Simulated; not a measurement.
# Ba2Hg, PBE: a self-consistent calculation at fixed positions

Program: an electronic-structure code (development build), plane waves with its own PAW datasets. The cell is strained, with displaced atoms. It was generated, and needn't be a real material.

## Input

Lengths are in Å, energies in eV and positions fractional. Keys for the starting density, mixing and convergence are left out.

```yaml
crystal:
  lattice:
    - [0.04608, 4.17332, -0.004971]
    - [4.137903, 0.04608, 0.016576]
    - [2.062016, 2.11869, -7.779257]
  atoms:
    - { symbol: Ba, position: [0.316496, 0.390301, 0.287321] }
    - { symbol: Ba, position: [0.600538, 0.648205, 0.729621] }
    - { symbol: Hg, position: [0.984115, 0.016558, 0.996727] }
kpoints:
  mp_grid: { grid: [5, 5, 3], shift: [0.0, 0.5, 0.5] }
magnetization:
  spin_polarized: false
scf:
  occupations: { method: fermi_dirac }
  lower_state_search: "off"
hamiltonian:
  pseudopotentials: { kind: paw }
  xc: pbe
basis:
  ecutwfc: 420
```

## Result

- Free energy: -25713.6537 eV per cell, -8571.2179 eV per atom (its zero depends on the PAW datasets)
- Energy extrapolated to zero smearing: -25713.6038 eV per cell
- Valence electrons: 40
- k-points at the start of the run: 38
- Spin: not polarised

Electrons near each atom are the smooth valence density's integral over a sphere (radii in Å: Ba 1.40, Hg 1.40). The spheres may overlap, only waves up to 11 Å⁻¹ are summed, and the values aren't ionic charges.

| Atom | Electrons |
|---|---|
| Ba 1 | 7.34 |
| Ba 2 | 7.35 |
| Hg 3 | 18.55 |

Long-wave Fourier components of the smooth valence density, as its integral over the cell times exp(-iG·r), in electrons:

| h k l | d, Å | Re | Im |
|---|---|---|---|
| 0 0 1 | 7.785 | 15.6 | 0.55 |
| 1 0 1 | 4.033 | 8.55 | 0.43 |
| 1 0 0 | 4.028 | 8.92 | -0.15 |
| 0 1 0 | 4.006 | 8.14 | -0.72 |
| 0 1 1 | 3.990 | 9.21 | -0.23 |
| 0 0 2 | 3.892 | 5.69 | 1.60 |
| 1 0 2 | 3.256 | 19.8 | 2.89 |
| 1 0 -1 | 3.248 | 19.7 | 3.13 |
| 0 1 -1 | 3.248 | 19.6 | -2.09 |
| 0 1 2 | 3.223 | 19.9 | -2.38 |
| 1 1 1 | 2.971 | 19.1 | 0.78 |
| 1 -1 0 | 2.906 | 17.9 | 4.85 |
| 1 1 0 | 2.779 | 10.8 | -0.17 |
| 1 1 2 | 2.772 | 10.2 | 0.38 |

This state isn't known to be the ground state.
